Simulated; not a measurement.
# F2Zn2P2I8, LDA: a self-consistent calculation at fixed positions

Program: an electronic-structure code (development build), plane waves with its own PAW datasets. The cell is a stack of two films. It was generated, and needn't be a real material.

## Input

Lengths are in Å, energies in eV and positions fractional. Keys for the starting density, mixing and convergence are left out.

```yaml
crystal:
  lattice:
    - [3.614037, 0.000865, -0.006423]
    - [1.569186, -3.24377, -0.007653]
    - [-0.04531, 0.038214, 25.394432]
  atoms:
    - { symbol: F, position: [0.059746, 0.188288, 0.104039] }
    - { symbol: F, position: [0.049946, 0.174768, 0.237688] }
    - { symbol: Zn, position: [0.699887, 0.844277, 0.170165] }
    - { symbol: Zn, position: [0.36155, 0.522692, 0.033658] }
    - { symbol: P, position: [0.359662, 0.549909, 0.170882] }
    - { symbol: P, position: [0.692063, 0.874445, 0.032087] }
    - { symbol: I, position: [0.43489, 0.669058, 0.416221] }
    - { symbol: I, position: [0.422491, 0.623254, 0.7594] }
    - { symbol: I, position: [0.330591, 0.758732, 0.590063] }
    - { symbol: I, position: [0.336325, 0.75453, 0.939506] }
    - { symbol: I, position: [0.818896, 0.249028, 0.503255] }
    - { symbol: I, position: [0.816, 0.283739, 0.852864] }
    - { symbol: I, position: [0.900774, 0.133351, 0.331061] }
    - { symbol: I, position: [0.904724, 0.17778, 0.680209] }
kpoints:
  mp_grid: { grid: [6, 6, 1], shift: [0.0, 0.0, 0.5] }
magnetization:
  spin_polarized: false
scf:
  occupations: { method: fermi_dirac, width: 0.012 }
  lower_state_search: "off"
hamiltonian:
  pseudopotentials: { kind: paw }
  xc: lda
basis:
  ecutwfc: 420
```

## Result

- Free energy: -68369.2978 eV per cell, -4883.5213 eV per atom (its zero depends on the PAW datasets)
- Energy extrapolated to zero smearing: -68369.2963 eV per cell
- Valence electrons: 184
- k-points at the start of the run: 20
- Spin: not polarised

Electrons near each atom are the smooth valence density's integral over a sphere (radii in Å: F 0.96, Zn 1.40, P 1.39, I 1.40). The spheres may overlap, only waves up to 11 Å⁻¹ are summed, and the values aren't ionic charges.

| Atom | Electrons |
|---|---|
| F 1 | 6.58 |
| F 2 | 6.57 |
| Zn 3 | 12.02 |
| Zn 4 | 12.18 |
| P 5 | 4.77 |
| P 6 | 4.87 |
| I 7 | 15.14 |
| I 8 | 15.20 |
| I 9 | 15.19 |
| I 10 | 15.19 |
| I 11 | 15.18 |
| I 12 | 15.17 |
| I 13 | 15.03 |
| I 14 | 15.22 |

Long-wave Fourier components of the smooth valence density, as its integral over the cell times exp(-iG·r), in electrons:

| h k l | d, Å | Re | Im |
|---|---|---|---|
| 0 0 1 | 25.394 | -3.56 | 8.48 |
| 0 0 2 | 12.697 | 4.59 | 0.87 |
| 0 0 3 | 8.465 | -0.63 | -5.71 |
| 0 0 4 | 6.349 | -4.68 | 6.04 |
| 0 0 5 | 5.079 | 2.08 | 8.72 |
| 0 0 6 | 4.232 | 7.29 | -10.5 |
| 0 0 7 | 3.628 | 0.45 | -14.6 |
| 1 0 0 | 3.254 | -3.35 | 2.15 |
| 0 1 0 | 3.244 | -1.86 | -0.34 |
| 1 0 -1 | 3.228 | -11.4 | -0.65 |
| 1 0 1 | 3.227 | -1.08 | -19.0 |
| 0 1 -1 | 3.219 | -3.85 | 20.7 |
| 0 1 1 | 3.217 | -9.69 | -5.89 |
| 0 0 8 | 3.174 | -9.87 | -0.75 |

This state isn't known to be the ground state.
